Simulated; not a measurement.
# S2Cu2, PBE +U: a self-consistent calculation at fixed positions

Program: an electronic-structure code (development build), plane waves with its own PAW datasets. The cell is a known structure type with other elements put in, at an estimated volume. It was generated, and needn't be a real material.

## Input

Lengths are in Å, energies in eV and positions fractional. Keys for the starting density, mixing and convergence are left out.

```yaml
crystal:
  lattice:
    - [2.59952406, 5.19904813, 2.59952406]
    - [2.59952406, 0.0, 2.59952406]
    - [-2.59952406, 0.0, 2.59952406]
  atoms:
    - { symbol: S, position: [0.25, 0.25, 0.0] }
    - { symbol: S, position: [0.75, 0.25, 0.5] }
    - { symbol: Cu, position: [0.0, 0.0, 0.0] }
    - { symbol: Cu, position: [0.5, 0.0, 0.5] }
kpoints:
  mp_grid: { grid: [4, 6, 5], shift: [0.5, 0.0, 0.5] }
magnetization:
  spin_polarized: false
scf:
  occupations: { method: fermi_dirac, width: 0.0139 }
hamiltonian:
  pseudopotentials: { kind: paw }
  xc: pbe
  hubbard:
    projectors: all-electron-ortho-atomic
    sites:
      - { species: Cu, l: d, u_eff: 2.29 }
      - { species: S, l: p, u_eff: 0.0 }
    v: [{ species: [Cu, S], l: [d, p], v: 1.51, r_cut: 2.702 }]
basis:
  ecutwfc: 420
```

## Result

- Free energy: -15054.6702 eV per cell, -3763.6676 eV per atom (its zero depends on the PAW datasets)
- Energy extrapolated to zero smearing: -15054.6693 eV per cell
- Valence electrons: 50
- k-points at the start of the run: 36
- Spin: not polarised

Electrons near each atom are the smooth valence density's integral over a sphere (radii in Å: S 1.32, Cu 1.40). The spheres may overlap, only waves up to 11 Å⁻¹ are summed, and the values aren't ionic charges.

| Atom | Electrons |
|---|---|
| S 1 | 5.45 |
| S 2 | 5.45 |
| Cu 3 | 18.78 |
| Cu 4 | 18.78 |

Long-wave Fourier components of the smooth valence density, as its integral over the cell times exp(-iG·r), in electrons:

| h k l | d, Å | Re | Im |
|---|---|---|---|
| 0 1 0 | 3.002 | 29.0 | -5.17 |
| 1 0 1 | 3.002 | 29.0 | -5.16 |
| 1 0 -1 | 3.002 | 29.0 | -5.16 |
| 2 1 0 | 3.002 | 29.0 | 5.17 |
| 2 0 0 | 2.599 | 23.2 | 0.00 |
| 1 1 1 | 2.599 | 23.2 | 0.00 |
| 1 1 -1 | 2.599 | 23.2 | 0.00 |
| 1 -1 1 | 1.838 | 22.2 | 0.00 |
| 1 -1 -1 | 1.838 | 22.2 | 0.00 |
| 3 1 1 | 1.838 | 22.2 | 0.00 |
| 3 1 -1 | 1.838 | 22.2 | 0.00 |
| 0 0 2 | 1.838 | 22.2 | 0.00 |
| 2 2 0 | 1.838 | 22.2 | 0.00 |
| 2 -1 0 | 1.568 | 18.0 | -0.10 |

This state isn't known to be the ground state.
